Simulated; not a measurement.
# HgY, PBE: a self-consistent calculation at fixed positions

Program: an electronic-structure code (development build), plane waves with its own PAW datasets. The cell is a known structure type with other elements put in, at an estimated volume. It was generated, and needn't be a real material.

## Input

Lengths are in Å, energies in eV and positions fractional. Keys for the starting density, mixing and convergence are left out.

```yaml
crystal:
  lattice:
    - [3.683976, 0.0, 0.0]
    - [0.0, 3.683976, 0.0]
    - [0.0, 0.0, 3.683976]
  atoms:
    - { symbol: Hg, position: [0.0, 0.0, 0.0] }
    - { symbol: "Y", position: [0.5, 0.5, 0.5] }
kpoints:
  mp_grid: { grid: [5, 5, 5], shift: [0.0, 0.0, 0.0] }
magnetization:
  spin_polarized: false
scf:
  occupations: { method: fermi_dirac }
  lower_state_search: "off"
hamiltonian:
  pseudopotentials: { kind: paw }
  xc: pbe
basis:
  ecutwfc: 420
```

## Result

- Free energy: -17663.1551 eV per cell, -8831.5775 eV per atom (its zero depends on the PAW datasets)
- Energy extrapolated to zero smearing: -17663.1131 eV per cell
- Valence electrons: 31
- k-points at the start of the run: 10
- Spin: not polarised

Electrons near each atom are the smooth valence density's integral over a sphere (radii in Å: Hg 1.40, Y 1.40). The spheres may overlap, only waves up to 11 Å⁻¹ are summed, and the values aren't ionic charges.

| Atom | Electrons |
|---|---|
| Hg 1 | 18.69 |
| Y 2 | 8.83 |

Long-wave Fourier components of the smooth valence density, as its integral over the cell times exp(-iG·r), in electrons:

| h k l | d, Å | Re | Im |
|---|---|---|---|
| 0 0 1 | 3.684 | 8.08 | 0.00 |
| 0 1 0 | 3.684 | 8.08 | 0.00 |
| 1 0 0 | 3.684 | 8.08 | 0.00 |
| 0 1 1 | 2.605 | 15.2 | 0.00 |
| 0 1 -1 | 2.605 | 15.2 | 0.00 |
| 1 0 1 | 2.605 | 15.2 | 0.00 |
| 1 0 -1 | 2.605 | 15.2 | 0.00 |
| 1 1 0 | 2.605 | 15.2 | 0.00 |
| 1 -1 0 | 2.605 | 15.2 | 0.00 |
| 1 1 1 | 2.127 | 5.16 | 0.00 |
| 1 1 -1 | 2.127 | 5.16 | 0.00 |
| 1 -1 1 | 2.127 | 5.16 | 0.00 |
| 1 -1 -1 | 2.127 | 5.16 | 0.00 |
| 0 0 2 | 1.842 | 9.09 | 0.00 |

This state isn't known to be the ground state.
